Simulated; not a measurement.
# CoC2N2S2, r2SCAN: a self-consistent calculation at fixed positions

Program: an electronic-structure code (development build), plane waves with its own PAW datasets. The cell is a known structure type with other elements put in, at an estimated volume. It was generated, and needn't be a real material.

## Input

Lengths are in Å, energies in eV and positions fractional. Keys for the starting density, mixing and convergence are left out.

```yaml
crystal:
  lattice:
    - [0.0, 3.693159, 0.0]
    - [5.245628, -1.846579, 0.0]
    - [1.579462, 0.0, -5.879021]
  atoms:
    - { symbol: Co, position: [0.0, 0.0, 0.0] }
    - { symbol: C, position: [0.75861, 0.51722, 0.778] }
    - { symbol: C, position: [0.24139, 0.48278, 0.222] }
    - { symbol: "N", position: [0.85963, 0.71926, 0.82342] }
    - { symbol: "N", position: [0.14037, 0.28074, 0.17658] }
    - { symbol: S, position: [0.6103, 0.2206, 0.7332] }
    - { symbol: S, position: [0.3897, 0.7794, 0.2668] }
kpoints:
  mp_grid: { grid: [5, 4, 3], shift: [0.5, 0.5, 0.5] }
magnetization:
  spin_polarized: false
scf:
  occupations: { method: methfessel_paxton, width: 0.2955 }
  lower_state_search: "off"
hamiltonian:
  pseudopotentials: { kind: paw }
  xc: r2scan
total_charge: 1
basis:
  ecutwfc: 500
```

## Result

- Free energy: -8218.6285 eV per cell, -1174.0898 eV per atom (its zero depends on the PAW datasets)
- Energy extrapolated to zero smearing: -8218.6300 eV per cell
- Valence electrons: 46
- k-points at the start of the run: 30
- Spin: not polarised

Electrons near each atom are the smooth valence density's integral over a sphere (radii in Å: Co 1.39, C 1.06, N 1.02, S 1.32). The spheres may overlap, only waves up to 11 Å⁻¹ are summed, and the values aren't ionic charges.

| Atom | Electrons |
|---|---|
| Co 1 | 16.34 |
| C 2 | 4.81 |
| C 3 | 4.81 |
| N 4 | 5.28 |
| N 5 | 5.28 |
| S 6 | 5.49 |
| S 7 | 5.49 |

Long-wave Fourier components of the smooth valence density, as its integral over the cell times exp(-iG·r), in electrons:

| h k l | d, Å | Re | Im |
|---|---|---|---|
| 0 0 1 | 5.879 | 19.6 | 0.00 |
| 0 1 0 | 5.066 | 8.61 | 0.00 |
| 0 1 1 | 4.451 | 12.3 | 0.00 |
| 1 0 0 | 3.470 | 13.5 | 0.00 |
| 1 -1 0 | 3.470 | 13.5 | 0.00 |
| 0 1 -1 | 3.424 | 12.5 | 0.00 |
| 1 0 1 | 3.112 | 2.46 | 0.00 |
| 1 -1 -1 | 3.112 | 2.46 | 0.00 |
| 0 0 2 | 2.939 | -0.26 | 0.00 |
| 0 1 2 | 2.889 | 9.99 | 0.00 |
| 1 0 -1 | 2.878 | 25.9 | 0.00 |
| 1 -1 1 | 2.878 | 25.9 | 0.00 |
| 0 2 1 | 2.583 | 14.4 | 0.00 |
| 0 2 0 | 2.533 | 6.01 | 0.00 |

This state isn't known to be the ground state.
